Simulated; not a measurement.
# CaF, CAM-B3LYP: a self-consistent calculation at fixed positions

Program: an electronic-structure code (development build), plane waves with its own PAW datasets. The cell is a known structure type with other elements put in, at an estimated volume. It was generated, and needn't be a real material.

## Input

Lengths are in Å, energies in eV and positions fractional. Keys for the starting density, mixing and convergence are left out.

```yaml
crystal:
  lattice:
    - [0.0, 2.739217, 2.739217]
    - [2.739217, 0.0, 2.739217]
    - [2.739217, 2.739217, 0.0]
  atoms:
    - { symbol: Ca, position: [0.0, 0.0, 0.0] }
    - { symbol: F, position: [0.5, 0.5, 0.5] }
kpoints:
  mp_grid: { grid: [3, 3, 3], shift: [0, 0, 0] }
magnetization:
  spin_polarized: false
scf:
  occupations: { method: fermi_dirac }
hamiltonian:
  pseudopotentials: { kind: paw }
  xc: cam_b3lyp
basis:
  ecutwfc: 420
```

## Result

The hybrid ran on the mesh above. Its free energy and density were then corrected to a 6×6×6 mesh, by adding the change that a BLYP run showed between the two meshes.

- Free energy: -2635.3980 eV per cell, -1317.6990 eV per atom (its zero depends on the PAW datasets)
- Valence electrons: 17
- k-points at the start of the run: 4
- Spin: not polarised

Electrons near each atom are the smooth valence density's integral over a sphere (radii in Å: Ca 1.40, F 0.96). The spheres may overlap, only waves up to 11 Å⁻¹ are summed, and the values aren't ionic charges.

| Atom | Electrons |
|---|---|
| Ca 1 | 8.27 |
| F 2 | 6.68 |

Long-wave Fourier components of the smooth valence density, as its integral over the cell times exp(-iG·r), in electrons:

| h k l | d, Å | Re | Im |
|---|---|---|---|
| 0 1 0 | 3.163 | 0.11 | 0.00 |
| 1 0 0 | 3.163 | 0.11 | 0.00 |
| 1 1 1 | 3.163 | 0.11 | 0.00 |
| 0 0 1 | 3.163 | 0.11 | 0.00 |
| 0 1 1 | 2.739 | 10.4 | 0.00 |
| 1 0 1 | 2.739 | 10.4 | 0.00 |
| 1 1 0 | 2.739 | 10.4 | 0.00 |
| 1 -1 0 | 1.937 | 7.25 | 0.00 |
| 0 1 -1 | 1.937 | 7.25 | 0.00 |
| 1 0 -1 | 1.937 | 7.25 | 0.00 |
| 1 2 1 | 1.937 | 7.25 | 0.00 |
| 2 1 1 | 1.937 | 7.25 | 0.00 |
| 1 1 2 | 1.937 | 7.25 | 0.00 |
| 0 2 1 | 1.652 | -0.52 | 0.00 |

This state isn't known to be the ground state.
